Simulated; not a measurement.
# CrMnCu, PBE: a self-consistent calculation at fixed positions

Program: an electronic-structure code (development build), plane waves with its own PAW datasets. The cell is a known structure type with other elements put in, at an estimated volume, with no exact symmetry. It was generated, and needn't be a real material.

## Input

Lengths are in Å, energies in eV and positions fractional. Keys for the starting density, mixing and convergence are left out.

```yaml
crystal:
  lattice:
    - [2.63676883, 0.0396851, -0.03911461]
    - [-1.35519012, 2.1484546, 0.07721455]
    - [-0.00304922, 0.42290214, 6.21923293]
  atoms:
    - { symbol: Cr, position: [0.011436612, 0.003201129, 0.999436155], spin: 2.03, spin_axis: [0.0, 0.0, 1.0] }
    - { symbol: Mn, position: [0.327567184, 0.663105356, 0.326304552], spin: 3.05, spin_axis: [0.86603, 0.0, -0.5] }
    - { symbol: Cu, position: [0.654670265, 0.3233939, 0.672800419] }
kpoints:
  mp_grid: { grid: [8, 8, 3], shift: [0.0, 0.0, 0.0] }
magnetization:
  noncollinear: true
  spin_orbit: false
scf:
  occupations: { method: fermi_dirac }
hamiltonian:
  pseudopotentials: { kind: paw }
  xc: pbe
basis:
  ecutwfc: 420
```

## Result

The moments were held by a constraint that the input above leaves out: spin_locking {"lock_directions": true}.

- Free energy: -13900.8806 eV per cell, -4633.6269 eV per atom (its zero depends on the PAW datasets)
- Energy extrapolated to zero smearing: -13900.8226 eV per cell
- Valence electrons: 48
- k-points at the start of the run: 98
- Spin: spinor wavefunctions
- Total spin moment of the cell: about (1.3, 0.0, -0.6) μB

Electrons near each atom are the smooth valence density's integral over a sphere (radii in Å: Cr 1.40, Mn 1.40, Cu 1.40). The spheres may overlap, only waves up to 11 Å⁻¹ are summed, and the values aren't ionic charges. The spin moments are the program's own, under a smooth weight round each atom that overlaps its neighbours', so an atom can show some of a neighbour's spin and they needn't add up to the total.

| Atom | Electrons | Spin moment (x, y, z), μB |
|---|---|---|
| Cr 1 | 13.87 | 0.01, 0.00, 0.12 |
| Mn 2 | 14.89 | 1.21, 0.00, -0.69 |
| Cu 3 | 18.96 | 0.04, 0.00, -0.01 |

Long-wave Fourier components of the smooth valence density, as its integral over the cell times exp(-iG·r), in electrons:

| h k l | d, Å | Re | Im |
|---|---|---|---|
| 0 0 1 | 6.205 | -1.94 | 3.61 |
| 0 0 2 | 3.103 | -4.87 | -3.44 |
| 1 -1 0 | 2.252 | -2.95 | -4.01 |
| 1 0 0 | 2.250 | -3.51 | 2.31 |
| 0 1 0 | 2.160 | -2.41 | -4.03 |
| 1 -1 -1 | 2.159 | -3.70 | 2.88 |
| 1 0 1 | 2.141 | -3.12 | -4.50 |
| 0 1 1 | 2.102 | 26.4 | 0.69 |
| 1 0 -1 | 2.090 | 26.2 | 0.75 |
| 1 -1 1 | 2.076 | 26.1 | -0.18 |
| 0 0 3 | 2.068 | 26.0 | -0.24 |
| 0 1 -1 | 1.982 | -3.96 | 2.71 |
| 1 -1 -2 | 1.878 | 23.7 | 0.09 |
| 0 1 2 | 1.857 | -1.90 | 2.90 |
